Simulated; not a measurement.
# Pt, PBE: a self-consistent calculation at fixed positions

Program: an electronic-structure code (development build), plane waves with its own PAW datasets. The cell is a known structure type with other elements put in, at an estimated volume. It was generated, and needn't be a real material.

## Input

Lengths are in Å, energies in eV and positions fractional. Keys for the starting density, mixing and convergence are left out.

```yaml
crystal:
  lattice:
    - [0.0, 1.983323, 1.983323]
    - [1.983323, 0.0, 1.983323]
    - [1.983323, 1.983323, 0.0]
  atoms:
    - { symbol: Pt, position: [0.0, 0.0, 0.0] }
kpoints:
  mp_grid: { grid: [8, 8, 8], shift: [0.0, 0.0, 0.0] }
magnetization:
  spin_polarized: false
scf:
  occupations: { method: fermi_dirac }
  lower_state_search: "off"
hamiltonian:
  pseudopotentials: { kind: paw }
  xc: pbe
basis:
  ecutwfc: 420
```

## Result

- Free energy: -12523.0298 eV per cell, -12523.0298 eV per atom (its zero depends on the PAW datasets)
- Energy extrapolated to zero smearing: -12522.9995 eV per cell
- Valence electrons: 18
- k-points at the start of the run: 29
- Spin: not polarised

Electrons near each atom are the smooth valence density's integral over a sphere (radii in Å: Pt 1.40). The spheres may overlap, only waves up to 11 Å⁻¹ are summed, and the values aren't ionic charges.

| Atom | Electrons |
|---|---|
| Pt 1 | 17.00 |

Long-wave Fourier components of the smooth valence density, as its integral over the cell times exp(-iG·r), in electrons:

| h k l | d, Å | Re | Im |
|---|---|---|---|
| 0 0 1 | 2.290 | 7.87 | 0.00 |
| 0 1 0 | 2.290 | 7.87 | 0.00 |
| 1 0 0 | 2.290 | 7.87 | 0.00 |
| 1 1 1 | 2.290 | 7.87 | 0.00 |
| 0 1 1 | 1.983 | 6.28 | 0.00 |
| 1 0 1 | 1.983 | 6.28 | 0.00 |
| 1 1 0 | 1.983 | 6.28 | 0.00 |
| 0 1 -1 | 1.402 | 2.73 | 0.00 |
| 1 0 -1 | 1.402 | 2.73 | 0.00 |
| 1 1 2 | 1.402 | 2.73 | 0.00 |
| 1 -1 0 | 1.402 | 2.73 | 0.00 |
| 1 2 1 | 1.402 | 2.73 | 0.00 |
| 2 1 1 | 1.402 | 2.73 | 0.00 |
| 0 1 2 | 1.196 | 1.46 | 0.00 |

This state isn't known to be the ground state.
